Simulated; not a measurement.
# Fe5Mo4, LDA: a self-consistent calculation at fixed positions

Program: an electronic-structure code (development build), plane waves with its own PAW datasets. The cell is a known structure type with other elements put in, at an estimated volume. It was generated, and needn't be a real material.

## Input

Lengths are in Å, energies in eV and positions fractional. Keys for the starting density, mixing and convergence are left out.

```yaml
crystal:
  lattice:
    - [0.0, 0.0, 3.209109]
    - [4.434423, -4.434423, 1.604555]
    - [4.434423, 4.434423, -1.604555]
  atoms:
    - { symbol: Fe, position: [0.328, 0.0, 0.656] }
    - { symbol: Fe, position: [0.328, 0.344, 0.0] }
    - { symbol: Fe, position: [0.672, 0.0, 0.344] }
    - { symbol: Fe, position: [0.672, 0.656, 0.0] }
    - { symbol: Mo, position: [0.0, 0.348, 0.348] }
    - { symbol: Mo, position: [0.348, 0.652, 0.348] }
    - { symbol: Mo, position: [0.0, 0.652, 0.652] }
    - { symbol: Mo, position: [0.652, 0.348, 0.652] }
    - { symbol: Fe, position: [0.0, 0.0, 0.0] }
kpoints:
  mp_grid: { grid: [6, 3, 3], shift: [0.5, 0.0, 0.0] }
magnetization:
  spin_polarized: false
scf:
  occupations: { method: fermi_dirac }
  lower_state_search: "off"
hamiltonian:
  pseudopotentials: { kind: paw }
  xc: lda
basis:
  ecutwfc: 420
```

## Result

- Free energy: -41465.2477 eV per cell, -4607.2497 eV per atom (its zero depends on the PAW datasets)
- Energy extrapolated to zero smearing: -41464.8485 eV per cell
- Valence electrons: 136
- k-points at the start of the run: 18
- Spin: not polarised

Electrons near each atom are the smooth valence density's integral over a sphere (radii in Å: Fe 1.40, Mo 1.40). The spheres may overlap, only waves up to 11 Å⁻¹ are summed, and the values aren't ionic charges.

| Atom | Electrons |
|---|---|
| Fe 1 | 15.74 |
| Fe 2 | 15.74 |
| Fe 3 | 15.74 |
| Fe 4 | 15.74 |
| Mo 5 | 13.18 |
| Mo 6 | 13.18 |
| Mo 7 | 13.18 |
| Mo 8 | 13.18 |
| Fe 9 | 15.45 |

Long-wave Fourier components of the smooth valence density, as its integral over the cell times exp(-iG·r), in electrons:

| h k l | d, Å | Re | Im |
|---|---|---|---|
| 0 1 0 | 6.271 | -0.14 | 0.00 |
| 0 0 1 | 6.271 | -0.14 | 0.00 |
| 0 1 1 | 4.434 | -2.65 | 0.00 |
| 0 1 -1 | 4.434 | -2.65 | 0.00 |
| 0 2 0 | 3.136 | 15.7 | 0.00 |
| 0 0 2 | 3.136 | 15.7 | 0.00 |
| 1 1 0 | 3.018 | -3.61 | 0.00 |
| 1 0 0 | 3.018 | -3.61 | 0.00 |
| 1 0 -1 | 3.018 | -3.61 | 0.00 |
| 1 1 -1 | 3.018 | -3.61 | 0.00 |
| 0 2 1 | 2.805 | -4.17 | 0.00 |
| 0 1 2 | 2.805 | -4.17 | 0.00 |
| 0 1 -2 | 2.805 | -4.17 | 0.00 |
| 0 2 -1 | 2.805 | -4.17 | 0.00 |

This state isn't known to be the ground state.
